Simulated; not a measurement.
# Tl2, PBE: a self-consistent calculation at fixed positions

Program: an electronic-structure code (development build), plane waves with its own PAW datasets. The cell is a crystal's, with a point defect. It was generated, and needn't be a real material.

## Input

Lengths are in Å, energies in eV and positions fractional. Keys for the starting density, mixing and convergence are left out.

```yaml
crystal:
  lattice:
    - [4.517992, 0.042377, 0.0556]
    - [-2.222297, 3.947779, -0.023794]
    - [0.054918, 0.004569, 4.431036]
  atoms:
    - { symbol: Tl, position: [0.278771, 0.649511, 0.544465] }
    - { symbol: Tl, position: [0.672413, 0.299333, 0.537152] }
kpoints:
  mp_grid: { grid: [5, 5, 4], shift: [0.0, 0.5, 0.0] }
magnetization:
  spin_polarized: false
scf:
  occupations: { method: fermi_dirac, width: 0.1353 }
  lower_state_search: "off"
hamiltonian:
  pseudopotentials: { kind: paw }
  xc: pbe
basis:
  ecutwfc: 420
```

## Result

- Free energy: -22885.9478 eV per cell, -11442.9739 eV per atom (its zero depends on the PAW datasets)
- Energy extrapolated to zero smearing: -22885.9108 eV per cell
- Valence electrons: 26
- k-points at the start of the run: 51
- Spin: not polarised

Electrons near each atom are the smooth valence density's integral over a sphere (radii in Å: Tl 1.40). The spheres may overlap, only waves up to 11 Å⁻¹ are summed, and the values aren't ionic charges.

| Atom | Electrons |
|---|---|
| Tl 1 | 11.55 |
| Tl 2 | 11.55 |

Long-wave Fourier components of the smooth valence density, as its integral over the cell times exp(-iG·r), in electrons:

| h k l | d, Å | Re | Im |
|---|---|---|---|
| 0 0 1 | 4.430 | -18.3 | 4.80 |
| 0 1 0 | 3.968 | -7.84 | -1.27 |
| 1 0 0 | 3.957 | -5.66 | -0.88 |
| 1 -1 0 | 3.894 | -12.0 | 0.09 |
| 1 0 1 | 2.985 | 4.76 | -0.49 |
| 0 1 1 | 2.958 | 5.86 | -0.56 |
| 1 -1 1 | 2.955 | 8.88 | -2.40 |
| 0 1 -1 | 2.953 | 5.88 | 2.60 |
| 1 0 -1 | 2.919 | 3.76 | 1.63 |
| 1 -1 -1 | 2.896 | 9.15 | 2.33 |
| 1 1 0 | 2.301 | 8.97 | 2.92 |
| 1 -2 0 | 2.264 | 8.87 | -1.50 |
| 2 -1 0 | 2.258 | 8.40 | 1.24 |
| 0 0 2 | 2.215 | 8.11 | -4.57 |

This state isn't known to be the ground state.
